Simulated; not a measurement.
# ZrIr3, a composed functional: a self-consistent calculation at fixed positions

Program: an electronic-structure code (development build), plane waves with its own PAW datasets. The cell matches entry 1537868 of the Crystallography Open Database, at 0.999 times its volume per atom.

## Input

Lengths are in Å, energies in eV and positions fractional. Keys for the starting density, mixing and convergence are left out.

```yaml
crystal:
  lattice:
    - [3.94120529, 0.0, 0.0]
    - [0.0, 3.94120529, 0.0]
    - [0.0, 0.0, 3.94120529]
  atoms:
    - { symbol: Zr, position: [0.0, 0.0, 0.0] }
    - { symbol: Ir, position: [0.0, 0.5, 0.5] }
    - { symbol: Ir, position: [0.5, 0.0, 0.5] }
    - { symbol: Ir, position: [0.5, 0.5, 0.0] }
kpoints:
  mp_grid: { grid: [5, 5, 5], shift: [0.5, 0.5, 0.5] }
magnetization:
  spin_polarized: false
scf:
  occupations: { method: fermi_dirac }
  lower_state_search: "off"
hamiltonian:
  pseudopotentials: { kind: paw }
  xc: { exchange: { b88: 0.73, rpbe: 0.27 }, correlation: pbe }
basis:
  ecutwfc: 420
```

## Result

- Free energy: -40102.3567 eV per cell, -10025.5892 eV per atom (its zero depends on the PAW datasets)
- Energy extrapolated to zero smearing: -40102.2939 eV per cell
- Valence electrons: 63
- k-points at the start of the run: 10
- Spin: not polarised

Electrons near each atom are the smooth valence density's integral over a sphere (radii in Å: Zr 1.40, Ir 1.40). The spheres may overlap, only waves up to 11 Å⁻¹ are summed, and the values aren't ionic charges.

| Atom | Electrons |
|---|---|
| Zr 1 | 10.43 |
| Ir 2 | 16.16 |
| Ir 3 | 16.16 |
| Ir 4 | 16.16 |

Long-wave Fourier components of the smooth valence density, as its integral over the cell times exp(-iG·r), in electrons:

| h k l | d, Å | Re | Im |
|---|---|---|---|
| 0 0 1 | 3.941 | -4.54 | 0.00 |
| 0 1 0 | 3.941 | -4.54 | 0.00 |
| 1 0 0 | 3.941 | -4.54 | 0.00 |
| 0 1 1 | 2.787 | -3.80 | 0.00 |
| 0 1 -1 | 2.787 | -3.80 | 0.00 |
| 1 0 1 | 2.787 | -3.80 | 0.00 |
| 1 0 -1 | 2.787 | -3.80 | 0.00 |
| 1 1 0 | 2.787 | -3.80 | 0.00 |
| 1 -1 0 | 2.787 | -3.80 | 0.00 |
| 1 1 1 | 2.276 | 25.0 | 0.00 |
| 1 1 -1 | 2.276 | 25.0 | 0.00 |
| 1 -1 1 | 2.276 | 25.0 | 0.00 |
| 1 -1 -1 | 2.276 | 25.0 | 0.00 |
| 0 0 2 | 1.971 | 19.6 | 0.00 |

This state isn't known to be the ground state.
